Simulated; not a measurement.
# P4W2, r2SCAN: a self-consistent calculation at fixed positions

Program: an electronic-structure code (development build), plane waves with its own PAW datasets. The cell is disordered. It was generated, and needn't be a real material.

## Input

Lengths are in Å, energies in eV and positions fractional. Keys for the starting density, mixing and convergence are left out.

```yaml
crystal:
  lattice:
    - [4.766779, 0.728583, 0.447941]
    - [0.139228, 4.128255, 0.470643]
    - [0.140871, 0.308194, 4.902719]
  atoms:
    - { symbol: P, position: [0.521712, 0.78418, 0.485402] }
    - { symbol: P, position: [0.844346, 0.381069, 0.168545] }
    - { symbol: P, position: [0.986903, 0.795001, 0.346325] }
    - { symbol: P, position: [0.668342, 0.927946, 0.03008] }
    - { symbol: W, position: [0.015446, 0.21967, 0.665297] }
    - { symbol: W, position: [0.347803, 0.512135, 0.983279] }
kpoints:
  mp_grid: { grid: [4, 5, 4], shift: [0.5, 0.5, 0.0] }
magnetization:
  spin_polarized: false
scf:
  occupations: { method: fermi_dirac }
  lower_state_search: "off"
hamiltonian:
  pseudopotentials: { kind: paw }
  xc: r2scan
basis:
  ecutwfc: 500
```

## Result

- Free energy: -23826.3048 eV per cell, -3971.0508 eV per atom (its zero depends on the PAW datasets)
- Energy extrapolated to zero smearing: -23826.2465 eV per cell
- Valence electrons: 48
- k-points at the start of the run: 40
- Spin: not polarised

Electrons near each atom are the smooth valence density's integral over a sphere (radii in Å: P 1.39, W 1.40). The spheres may overlap, only waves up to 11 Å⁻¹ are summed, and the values aren't ionic charges.

| Atom | Electrons |
|---|---|
| P 1 | 4.71 |
| P 2 | 5.19 |
| P 3 | 5.19 |
| P 4 | 5.20 |
| W 5 | 12.30 |
| W 6 | 12.36 |

Long-wave Fourier components of the smooth valence density, as its integral over the cell times exp(-iG·r), in electrons:

| h k l | d, Å | Re | Im |
|---|---|---|---|
| 0 0 1 | 4.814 | 4.88 | 3.81 |
| 1 0 0 | 4.729 | 4.62 | -3.41 |
| 0 1 0 | 4.030 | -5.86 | -3.95 |
| 1 0 1 | 3.554 | -5.09 | 0.18 |
| 1 1 0 | 3.370 | 4.26 | -2.62 |
| 0 1 1 | 3.357 | -0.90 | 2.62 |
| 1 0 -1 | 3.217 | -11.4 | -7.92 |
| 1 1 1 | 3.065 | 9.12 | 11.2 |
| 0 1 -1 | 2.878 | -13.7 | 1.01 |
| 1 -1 0 | 2.833 | 4.28 | 13.7 |
| 1 1 -1 | 2.532 | -1.59 | 7.14 |
| 1 -1 -1 | 2.497 | 7.46 | 0.21 |
| 0 0 2 | 2.407 | 3.65 | -3.75 |
| 1 -1 1 | 2.390 | -4.29 | 4.57 |

This state isn't known to be the ground state.
